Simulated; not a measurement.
# W4Al4B4, a composed functional: a self-consistent calculation at fixed positions

Program: an electronic-structure code (development build), plane waves with its own PAW datasets. The cell is strained, with displaced atoms. It was generated, and needn't be a real material.

## Input

Lengths are in Å, energies in eV and positions fractional. Keys for the starting density, mixing and convergence are left out.

```yaml
crystal:
  lattice:
    - [3.254139, 0.045459, -0.026709]
    - [1.528346, -7.128307, 0.056958]
    - [0.051756, 0.062739, -6.398484]
  atoms:
    - { symbol: W, position: [0.91167, 0.176634, 0.348746] }
    - { symbol: W, position: [0.907175, 0.181566, 0.856026] }
    - { symbol: W, position: [0.094832, 0.801997, 0.106939] }
    - { symbol: W, position: [0.092572, 0.807991, 0.621696] }
    - { symbol: Al, position: [0.32702, 0.406738, 0.133257] }
    - { symbol: Al, position: [0.318277, 0.395089, 0.624037] }
    - { symbol: Al, position: [0.683654, 0.598307, 0.376287] }
    - { symbol: Al, position: [0.717214, 0.615527, 0.858376] }
    - { symbol: B, position: [0.46738, 0.092986, 0.136317] }
    - { symbol: B, position: [0.466766, 0.067585, 0.620482] }
    - { symbol: B, position: [0.524183, 0.925164, 0.377816] }
    - { symbol: B, position: [0.52176, 0.931038, 0.873651] }
kpoints:
  mp_grid: { grid: [6, 3, 3], shift: [0.5, 0.0, 0.0] }
magnetization:
  spin_polarized: false
scf:
  occupations: { method: fermi_dirac, width: 0.0367 }
  lower_state_search: "off"
hamiltonian:
  pseudopotentials: { kind: paw }
  xc: { exchange: b88, correlation: pbe }
basis:
  ecutwfc: 420
```

## Result

- Free energy: -44475.1576 eV per cell, -3706.2631 eV per atom (its zero depends on the PAW datasets)
- Energy extrapolated to zero smearing: -44475.1532 eV per cell
- Valence electrons: 80
- k-points at the start of the run: 27
- Spin: not polarised

Electrons near each atom are the smooth valence density's integral over a sphere (radii in Å: W 1.40, Al 1.40, B 1.15). The spheres may overlap, only waves up to 11 Å⁻¹ are summed, and the values aren't ionic charges.

| Atom | Electrons |
|---|---|
| W 1 | 12.68 |
| W 2 | 12.56 |
| W 3 | 12.53 |
| W 4 | 12.64 |
| Al 5 | 2.47 |
| Al 6 | 2.44 |
| Al 7 | 2.50 |
| Al 8 | 2.63 |
| B 9 | 3.12 |
| B 10 | 3.12 |
| B 11 | 3.06 |
| B 12 | 3.08 |

Long-wave Fourier components of the smooth valence density, as its integral over the cell times exp(-iG·r), in electrons:

| h k l | d, Å | Re | Im |
|---|---|---|---|
| 0 1 0 | 7.148 | 20.9 | 0.91 |
| 0 0 1 | 6.397 | 0.71 | 0.47 |
| 0 1 -1 | 4.813 | 1.02 | -0.07 |
| 0 1 1 | 4.722 | -1.34 | 0.47 |
| 0 2 0 | 3.574 | -19.7 | -2.75 |
| 0 0 2 | 3.199 | -2.71 | -0.45 |
| 1 0 0 | 3.191 | 19.5 | -0.36 |
| 1 1 0 | 3.153 | 19.5 | 1.09 |
| 0 2 -1 | 3.146 | -0.16 | -0.06 |
| 0 2 1 | 3.095 | -2.60 | -0.45 |
| 0 1 -2 | 2.941 | -23.2 | 4.34 |
| 0 1 2 | 2.899 | 20.7 | 6.76 |
| 1 0 1 | 2.878 | 0.78 | 0.33 |
| 1 1 1 | 2.841 | 0.45 | 0.53 |

This state isn't known to be the ground state.
